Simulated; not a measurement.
# AgS2CrSe, a composed functional: a self-consistent calculation at fixed positions

Program: an electronic-structure code (development build), plane waves with its own PAW datasets. The cell is a crystal's, with a point defect. It was generated, and needn't be a real material.

## Input

Lengths are in Å, energies in eV and positions fractional. Keys for the starting density, mixing and convergence are left out.

```yaml
crystal:
  lattice:
    - [1.904851, 3.277595, 0.004961]
    - [-1.902904, 3.276471, 0.017471]
    - [-0.02519, -2.159284, 7.464627]
  atoms:
    - { symbol: Ag, position: [0.008475, 0.001193, 0.987645], spin: 0.0 }
    - { symbol: S, position: [0.131433, 0.139552, 0.419042], spin: 0.0 }
    - { symbol: S, position: [0.249034, 0.267553, 0.777701], spin: 0.0 }
    - { symbol: Cr, position: [0.868093, 0.855359, 0.569639], spin: 3.0 }
    - { symbol: Se, position: [0.438615, 0.432524, 0.3039], spin: 0.0 }
kpoints:
  mp_grid: { grid: [3, 3, 1], shift: [0, 0, 0] }
magnetization:
  spin_polarized: true
scf:
  occupations: { method: fermi_dirac }
hamiltonian:
  pseudopotentials: { kind: paw }
  xc:
    exchange: hjs_pbesol
    correlation: pbesol
    exx: { coeff: 0.327, omega: 0.263 }
basis:
  ecutwfc: 420
```

## Result

The hybrid ran on the mesh above. Its free energy and density were then corrected to a 6×6×3 mesh, by adding the change that a PBEsol run showed between the two meshes.

- Free energy: -18134.3480 eV per cell, -3626.8696 eV per atom (its zero depends on the PAW datasets)
- Valence electrons: 61
- k-points at the start of the run: 5
- Spin: collinear
- Total spin moment of the cell: about 5.0 μB

Electrons near each atom are the smooth valence density's integral over a sphere (radii in Å: Ag 1.40, S 1.32, Cr 1.40, Se 1.40). The spheres may overlap, only waves up to 11 Å⁻¹ are summed, and the values aren't ionic charges. The spin moments are the program's own, from other spheres that don't overlap.

| Atom | Electrons | Spin moment, μB |
|---|---|---|
| Ag 1 | 17.93 | 0.02 |
| S 2 | 5.63 | 0.00 |
| S 3 | 5.34 | -0.04 |
| Cr 4 | 13.19 | 3.56 |
| Se 5 | 15.15 | 0.20 |

Long-wave Fourier components of the smooth valence density, as its integral over the cell times exp(-iG·r), in electrons:

| h k l | d, Å | Re | Im |
|---|---|---|---|
| 0 0 1 | 7.472 | -2.65 | -4.39 |
| 0 0 2 | 3.736 | 10.0 | 5.95 |
| 0 1 0 | 3.261 | 10.6 | -2.21 |
| 1 0 0 | 3.257 | 11.5 | -2.85 |
| 1 1 -1 | 3.239 | 9.95 | -0.02 |
| 1 0 -1 | 3.162 | 14.0 | -17.2 |
| 1 1 0 | 3.151 | 16.0 | 14.4 |
| 0 1 -1 | 3.150 | 15.2 | -16.1 |
| 0 1 1 | 2.849 | 3.28 | 7.25 |
| 1 0 1 | 2.837 | 3.37 | 7.56 |
| 1 1 -2 | 2.820 | 3.38 | -8.68 |
| 1 0 -2 | 2.657 | 13.8 | 14.9 |
| 1 1 1 | 2.654 | 12.4 | -17.2 |
| 0 1 -2 | 2.642 | 12.9 | 15.5 |

This state isn't known to be the ground state.
